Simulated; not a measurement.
# Pb4Tl2O10, r2SCAN: a self-consistent calculation at fixed positions

Program: an electronic-structure code (development build), plane waves with its own PAW datasets. The cell is a known structure type with other elements put in, at an estimated volume. It was generated, and needn't be a real material.

## Input

Lengths are in Å, energies in eV and positions fractional. Keys for the starting density, mixing and convergence are left out.

```yaml
crystal:
  lattice:
    - [0.0, 5.677354, 0.0]
    - [6.507495, -2.838677, 0.0]
    - [-2.350985, 2.838677, -6.208922]
  atoms:
    - { symbol: Pb, position: [0.293, 0.3966, 0.8174] }
    - { symbol: Pb, position: [0.2862, 0.8966, 0.3174] }
    - { symbol: Pb, position: [0.60829, 0.03743, 0.81365] }
    - { symbol: Pb, position: [0.61549, 0.53743, 0.31365] }
    - { symbol: Tl, position: [0.9504, 0.7151, 0.8143] }
    - { symbol: Tl, position: [0.9504, 0.2151, 0.3143] }
    - { symbol: O, position: [0.6899, 0.5059, 0.9485] }
    - { symbol: O, position: [0.8675, 0.0059, 0.4485] }
    - { symbol: O, position: [0.2527, 0.9067, 0.6845] }
    - { symbol: O, position: [0.9695, 0.4067, 0.1845] }
    - { symbol: O, position: [0.0897, 0.4762, 0.554] }
    - { symbol: O, position: [0.8325, 0.9762, 0.054] }
    - { symbol: O, position: [0.5915, 0.2369, 0.4457] }
    - { symbol: O, position: [0.1997, 0.7369, 0.9457] }
    - { symbol: O, position: [0.2958, 0.2092, 0.184] }
    - { symbol: O, position: [0.7294, 0.7092, 0.684] }
kpoints:
  mp_grid: { grid: [4, 3, 3], shift: [0.0, 0.0, 0.0] }
magnetization:
  spin_polarized: false
scf:
  occupations: { method: fermi_dirac, width: 0.1276 }
  lower_state_search: "off"
hamiltonian:
  pseudopotentials: { kind: paw }
  xc: r2scan
basis:
  ecutwfc: 500
```

## Result

- Free energy: -76263.2861 eV per cell, -4766.4554 eV per atom (its zero depends on the PAW datasets)
- Energy extrapolated to zero smearing: -76263.1501 eV per cell
- Valence electrons: 142
- k-points at the start of the run: 19
- Spin: not polarised

Electrons near each atom are the smooth valence density's integral over a sphere (radii in Å: Pb 1.40, Tl 1.40, O 0.95). The spheres may overlap, only waves up to 11 Å⁻¹ are summed, and the values aren't ionic charges.

| Atom | Electrons |
|---|---|
| Pb 1 | 11.80 |
| Pb 2 | 11.80 |
| Pb 3 | 11.86 |
| Pb 4 | 11.86 |
| Tl 5 | 12.72 |
| Tl 6 | 12.72 |
| O 7 | 5.64 |
| O 8 | 5.64 |
| O 9 | 5.68 |
| O 10 | 5.68 |
| O 11 | 5.68 |
| O 12 | 5.68 |
| O 13 | 5.68 |
| O 14 | 5.68 |
| O 15 | 5.74 |
| O 16 | 5.74 |

Long-wave Fourier components of the smooth valence density, as its integral over the cell times exp(-iG·r), in electrons:

| h k l | d, Å | Re | Im |
|---|---|---|---|
| 0 1 -1 | 5.408 | 15.9 | 7.80 |
| 1 0 0 | 5.027 | 6.37 | 3.65 |
| 1 -1 1 | 5.027 | 6.37 | -3.65 |
| 1 0 1 | 4.520 | 1.67 | -5.09 |
| 1 -1 0 | 4.520 | -1.67 | -5.09 |
| 0 1 1 | 3.735 | -21.3 | 3.53 |
| 1 0 -1 | 3.490 | -0.89 | 2.34 |
| 1 -1 2 | 3.490 | 0.89 | 2.34 |
| 1 1 0 | 3.446 | -1.06 | 2.30 |
| 1 -2 1 | 3.446 | 1.06 | 2.30 |
| 0 0 2 | 3.104 | -21.4 | 24.8 |
| 1 1 -1 | 3.043 | 23.2 | 25.3 |
| 1 -2 2 | 3.043 | 23.2 | -25.3 |
| 0 2 0 | 3.043 | 9.37 | 6.22 |

This state isn't known to be the ground state.
